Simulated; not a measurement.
# Cu4Se4, PBE with spin-orbit coupling: a self-consistent calculation at fixed positions

Program: an electronic-structure code (development build), plane waves with its own PAW datasets. The cell is a known structure type with other elements put in, at an estimated volume. It was generated, and needn't be a real material.

## Input

Lengths are in Å, energies in eV and positions fractional. Keys for the starting density, mixing and convergence are left out.

```yaml
crystal:
  lattice:
    - [4.08009752, 0.0, 0.0]
    - [0.0, 10.58446712, 0.0]
    - [0.0, 0.0, 3.83309595]
  atoms:
    - { symbol: Cu, position: [0.103, 0.118, 0.25], spin: 1, spin_axis: [0.0, 0.0, 1.0] }
    - { symbol: Cu, position: [0.897, 0.882, 0.75], spin: 1, spin_axis: [0.0, 0.0, 1.0] }
    - { symbol: Cu, position: [0.603, 0.382, 0.75], spin: 1, spin_axis: [0.0, 0.0, 1.0] }
    - { symbol: Cu, position: [0.397, 0.618, 0.25], spin: 1, spin_axis: [0.0, 0.0, 1.0] }
    - { symbol: Se, position: [0.479, 0.855, 0.25] }
    - { symbol: Se, position: [0.521, 0.145, 0.75] }
    - { symbol: Se, position: [0.979, 0.645, 0.75] }
    - { symbol: Se, position: [0.021, 0.355, 0.25] }
kpoints:
  mp_grid: { grid: [5, 2, 5], shift: [0.0, 0.0, 0.5] }
magnetization:
  noncollinear: true
  spin_orbit: true
scf:
  occupations: { method: fermi_dirac }
hamiltonian:
  pseudopotentials: { kind: paw_fr }
  xc: pbe
basis:
  ecutwfc: 420
```

## Result

- Free energy: -48377.4733 eV per cell, -6047.1842 eV per atom (its zero depends on the PAW datasets)
- Energy extrapolated to zero smearing: -48377.3631 eV per cell
- Valence electrons: 140
- k-points at the start of the run: 18
- Spin: spinor wavefunctions, with every site's spin moment under 0.01 μB

Electrons near each atom are the smooth valence density's integral over a sphere (radii in Å: Cu 1.40, Se 1.40). The spheres may overlap, only waves up to 11 Å⁻¹ are summed, and the values aren't ionic charges.

| Atom | Electrons |
|---|---|
| Cu 1 | 18.21 |
| Cu 2 | 18.21 |
| Cu 3 | 18.21 |
| Cu 4 | 18.21 |
| Se 5 | 14.86 |
| Se 6 | 14.86 |
| Se 7 | 14.86 |
| Se 8 | 14.86 |

Long-wave Fourier components of the smooth valence density, as the integral over the cell of the density times exp(-iG·r), in electrons:

| h k l | d, Å | Re | Im |
|---|---|---|---|
| 0 2 0 | 5.292 | -7.85 | 0.00 |
| 1 1 0 | 3.807 | 7.23 | 0.00 |
| 1 -1 0 | 3.807 | 7.23 | 0.00 |
| 1 2 0 | 3.231 | -30.3 | 0.00 |
| 1 -2 0 | 3.231 | 30.3 | 0.00 |
| 0 2 1 | 3.104 | -15.8 | 0.00 |
| 0 2 -1 | 3.104 | 15.8 | 0.00 |
| 1 0 1 | 2.794 | -39.4 | 0.00 |
| 1 0 -1 | 2.794 | 39.4 | 0.00 |
| 1 1 1 | 2.701 | -61.2 | 0.00 |
| 1 1 -1 | 2.701 | 61.2 | 0.00 |
| 1 -1 1 | 2.701 | 61.2 | 0.00 |
| 1 -1 -1 | 2.701 | -61.2 | 0.00 |
| 1 3 0 | 2.669 | 9.59 | 0.00 |

This state isn't known to be the ground state.
